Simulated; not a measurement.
# Os2YSi2, HSE06: a self-consistent calculation at fixed positions

Program: an electronic-structure code (development build), plane waves with its own PAW datasets. The cell is a known structure type with other elements put in, then strained and with its atoms displaced. It was generated, and needn't be a real material.

## Input

Lengths are in Å, energies in eV and positions fractional. Keys for the starting density, mixing and convergence are left out.

```yaml
crystal:
  lattice:
    - [0.034486, 4.184002, 0.021969]
    - [4.006482, 0.034486, 0.029509]
    - [1.980727, 2.079644, -5.316962]
  atoms:
    - { symbol: Os, position: [0.721674, 0.185025, 0.50256] }
    - { symbol: Os, position: [0.309491, 0.770722, 0.489332] }
    - { symbol: "Y", position: [0.009642, 0.975538, 0.99219] }
    - { symbol: Si, position: [0.38156, 0.385485, 0.23567] }
    - { symbol: Si, position: [0.628589, 0.645663, 0.75467] }
kpoints:
  mp_grid: { grid: [3, 3, 2], shift: [0, 0, 0] }
magnetization:
  spin_polarized: false
scf:
  occupations: { method: fermi_dirac, width: 0.0953 }
hamiltonian:
  pseudopotentials: { kind: paw }
  xc: hse06
basis:
  ecutwfc: 420
```

## Result

The hybrid ran on the mesh above. Its free energy and density were then corrected to a 5×5×4 mesh, by adding the change that a PBE run showed between the two meshes.

- Free energy: -27897.4550 eV per cell, -5579.4910 eV per atom (its zero depends on the PAW datasets)
- Valence electrons: 51
- k-points at the start of the run: 10
- Spin: not polarised

Electrons near each atom are the smooth valence density's integral over a sphere (radii in Å: Os 1.40, Y 1.40, Si 1.40). The spheres may overlap, only waves up to 11 Å⁻¹ are summed, and the values aren't ionic charges.

| Atom | Electrons |
|---|---|
| Os 1 | 15.18 |
| Os 2 | 15.12 |
| Y 3 | 8.75 |
| Si 4 | 3.81 |
| Si 5 | 4.10 |

Long-wave Fourier components of the smooth valence density, as its integral over the cell times exp(-iG·r), in electrons:

| h k l | d, Å | Re | Im |
|---|---|---|---|
| 0 0 1 | 5.342 | -17.9 | -0.24 |
| 1 0 0 | 3.909 | -2.16 | 0.29 |
| 1 0 1 | 3.881 | 9.17 | -0.47 |
| 0 1 0 | 3.769 | 9.94 | 2.09 |
| 0 1 1 | 3.733 | -1.26 | 0.68 |
| 1 1 1 | 2.918 | -8.49 | -0.56 |
| 1 -1 0 | 2.869 | -10.2 | 3.23 |
| 1 0 -1 | 2.726 | 10.8 | -1.21 |
| 1 0 2 | 2.698 | 2.40 | 0.37 |
| 0 1 -1 | 2.681 | 0.53 | -0.26 |
| 0 0 2 | 2.671 | 18.6 | 1.12 |
| 0 1 2 | 2.642 | 7.95 | 1.60 |
| 1 1 0 | 2.580 | 17.1 | 0.98 |
| 1 1 2 | 2.541 | 17.5 | 2.02 |

This state isn't known to be the ground state.
